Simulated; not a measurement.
# La2Pd3Gd, a composed functional: a self-consistent calculation at fixed positions

Program: an electronic-structure code (development build), plane waves with its own PAW datasets. The cell is a crystal's, with a point defect. It was generated, and needn't be a real material.

## Input

Lengths are in Å, energies in eV and positions fractional. Keys for the starting density, mixing and convergence are left out.

```yaml
crystal:
  lattice:
    - [-2.123492, 2.113788, 5.125597]
    - [4.310514, 0.007138, 0.02396]
    - [2.137769, 6.504558, -5.188868]
  atoms:
    - { symbol: La, position: [0.984349, 0.01727, 0.987872] }
    - { symbol: La, position: [0.485809, 0.978672, 0.501933] }
    - { symbol: Pd, position: [0.134153, 0.255194, 0.630382], spin: 1.0 }
    - { symbol: Pd, position: [0.628447, 0.222649, 0.140907], spin: 1.0 }
    - { symbol: Pd, position: [0.384356, 0.772526, 0.88006], spin: 1.0 }
    - { symbol: Gd, position: [0.848824, 0.728125, 0.372385], spin: 7.0 }
kpoints:
  mp_grid: { grid: [2, 3, 1], shift: [0, 0, 0] }
magnetization:
  spin_polarized: true
scf:
  occupations: { method: fermi_dirac, width: 0.0143 }
hamiltonian:
  pseudopotentials: { kind: paw }
  xc: { preset: r2scan0, exx: 0.094 }
basis:
  ecutwfc: 500
```

## Result

The hybrid ran on the mesh above. Its free energy and density were then corrected to a 4×5×3 mesh, by adding the change that an r2SCAN run showed between the two meshes.

- Free energy: -42831.5728 eV per cell, -7138.5955 eV per atom (its zero depends on the PAW datasets)
- Valence electrons: 94
- k-points at the start of the run: 4
- Spin: collinear
- Total spin moment of the cell: about 7.9 μB

Electrons near each atom are the smooth valence density's integral over a sphere (radii in Å: La 1.40, Pd 1.40, Gd 1.40). The spheres may overlap, only waves up to 11 Å⁻¹ are summed, and the values aren't ionic charges. The spin moments are the program's own, from other spheres that don't overlap.

| Atom | Electrons | Spin moment, μB |
|---|---|---|
| La 1 | 8.02 | 0.06 |
| La 2 | 8.13 | 0.16 |
| Pd 3 | 17.16 | -0.03 |
| Pd 4 | 17.22 | -0.05 |
| Pd 5 | 17.12 | -0.03 |
| Gd 6 | 15.70 | 7.24 |

Long-wave Fourier components of the smooth valence density, as its integral over the cell times exp(-iG·r), in electrons:

| h k l | d, Å | Re | Im |
|---|---|---|---|
| 0 0 1 | 7.992 | 0.07 | -0.10 |
| 1 0 0 | 5.334 | -3.66 | 1.10 |
| 1 0 -1 | 5.153 | -46.2 | -1.63 |
| 0 0 2 | 3.996 | 8.16 | -0.37 |
| 0 1 0 | 3.992 | 13.6 | -1.30 |
| 1 -1 -1 | 3.961 | 8.41 | -0.86 |
| 1 0 1 | 3.955 | 15.2 | 2.86 |
| 0 1 1 | 3.797 | 3.42 | 1.88 |
| 1 -1 0 | 3.773 | -3.12 | 3.68 |
| 1 0 -2 | 3.740 | 1.71 | -0.17 |
| 0 1 -1 | 3.382 | 5.11 | 0.29 |
| 1 -1 -2 | 3.361 | -0.66 | 2.29 |
| 0 1 2 | 3.053 | -37.3 | 2.81 |
| 1 -1 1 | 3.042 | -37.2 | 3.99 |

This state isn't known to be the ground state.
